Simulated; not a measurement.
# Er4O4B4, PBE: a self-consistent calculation at fixed positions

Program: an electronic-structure code (development build), plane waves with its own PAW datasets. The cell is a known structure type with other elements put in, at an estimated volume. It was generated, and needn't be a real material.

## Input

Lengths are in Å, energies in eV and positions fractional. Keys for the starting density, mixing and convergence are left out.

```yaml
crystal:
  lattice:
    - [3.74508744, 3.74508744, 0.0]
    - [0.0, 3.74508744, 5.35718616]
    - [3.74508744, 0.0, 5.35718616]
  atoms:
    - { symbol: Er, position: [0.361, 0.139, 0.639], spin: 3.0 }
    - { symbol: Er, position: [0.861, 0.639, 0.139], spin: 3.0 }
    - { symbol: Er, position: [0.139, 0.861, 0.361], spin: -3.0 }
    - { symbol: Er, position: [0.639, 0.361, 0.861], spin: -3.0 }
    - { symbol: O, position: [0.25, 0.75, 0.75], spin: 0.0 }
    - { symbol: O, position: [0.75, 0.25, 0.25], spin: 0.0 }
    - { symbol: O, position: [0.25, 0.25, 0.25], spin: 0.0 }
    - { symbol: O, position: [0.75, 0.75, 0.75], spin: 0.0 }
    - { symbol: B, position: [0.0, 0.0, 0.0], spin: 0.0 }
    - { symbol: B, position: [0.5, 0.5, 0.5], spin: 0.0 }
    - { symbol: B, position: [0.0, 0.5, 0.5], spin: 0.0 }
    - { symbol: B, position: [0.5, 0.0, 0.0], spin: 0.0 }
kpoints:
  mp_grid: { grid: [4, 4, 4], shift: [0.0, 0.0, 0.0] }
magnetization:
  spin_polarized: true
  magnetic_field: -84.49
scf:
  occupations: { method: methfessel_paxton, width: 0.0836 }
hamiltonian:
  pseudopotentials: { kind: paw }
  xc: pbe
total_charge: -1
basis:
  ecutwfc: 420
```

## Result

- Free energy: -51220.7727 eV per cell, -4268.3977 eV per atom (its zero depends on the PAW datasets)
- Energy extrapolated to zero smearing: -51220.7713 eV per cell
- Valence electrons: 125
- k-points at the start of the run: 36 (the crystal's symmetry wasn't imposed)
- Spin: collinear
- Total spin moment of the cell: about -0.1 μB

Electrons near each atom are the smooth valence density's integral over a sphere (radii in Å: Er 1.40, O 0.95, B 1.15). The spheres may overlap, only waves up to 11 Å⁻¹ are summed, and the values aren't ionic charges. The spin moments are the program's own, from other spheres that don't overlap.

| Atom | Electrons | Spin moment, μB |
|---|---|---|
| Er 1 | 20.53 | 2.61 |
| Er 2 | 20.53 | 2.60 |
| Er 3 | 20.53 | -2.62 |
| Er 4 | 20.53 | -2.61 |
| O 5 | 5.57 | 0.00 |
| O 6 | 5.57 | -0.02 |
| O 7 | 5.57 | -0.01 |
| O 8 | 5.57 | 0.00 |
| B 9 | 2.91 | 0.00 |
| B 10 | 2.91 | 0.00 |
| B 11 | 2.91 | 0.00 |
| B 12 | 2.91 | -0.01 |

Long-wave Fourier components of the smooth valence density, as its integral over the cell times exp(-iG·r), in electrons:

| h k l | d, Å | Re | Im |
|---|---|---|---|
| 0 1 1 | 5.357 | 0.63 | 0.00 |
| 1 0 -1 | 3.069 | 0.00 | 57.7 |
| 1 1 2 | 3.069 | 0.00 | 57.7 |
| 1 2 1 | 3.069 | 0.00 | -57.7 |
| 1 -1 0 | 3.069 | 0.00 | -57.8 |
| 1 -1 -1 | 2.961 | 0.00 | -0.02 |
| 0 2 2 | 2.679 | -28.4 | 0.00 |
| 0 1 -1 | 2.648 | -32.3 | 0.00 |
| 2 1 1 | 2.648 | -32.3 | 0.01 |
| 0 0 2 | 2.374 | -19.9 | 0.02 |
| 0 2 0 | 2.374 | -20.0 | 0.02 |
| 2 0 0 | 2.374 | -19.9 | 0.02 |
| 2 2 2 | 2.374 | -20.0 | -0.02 |
| 1 1 -1 | 2.313 | -0.01 | -0.02 |

This state isn't known to be the ground state. An open f shell has many self-consistent states, and a run often ends in a higher one.
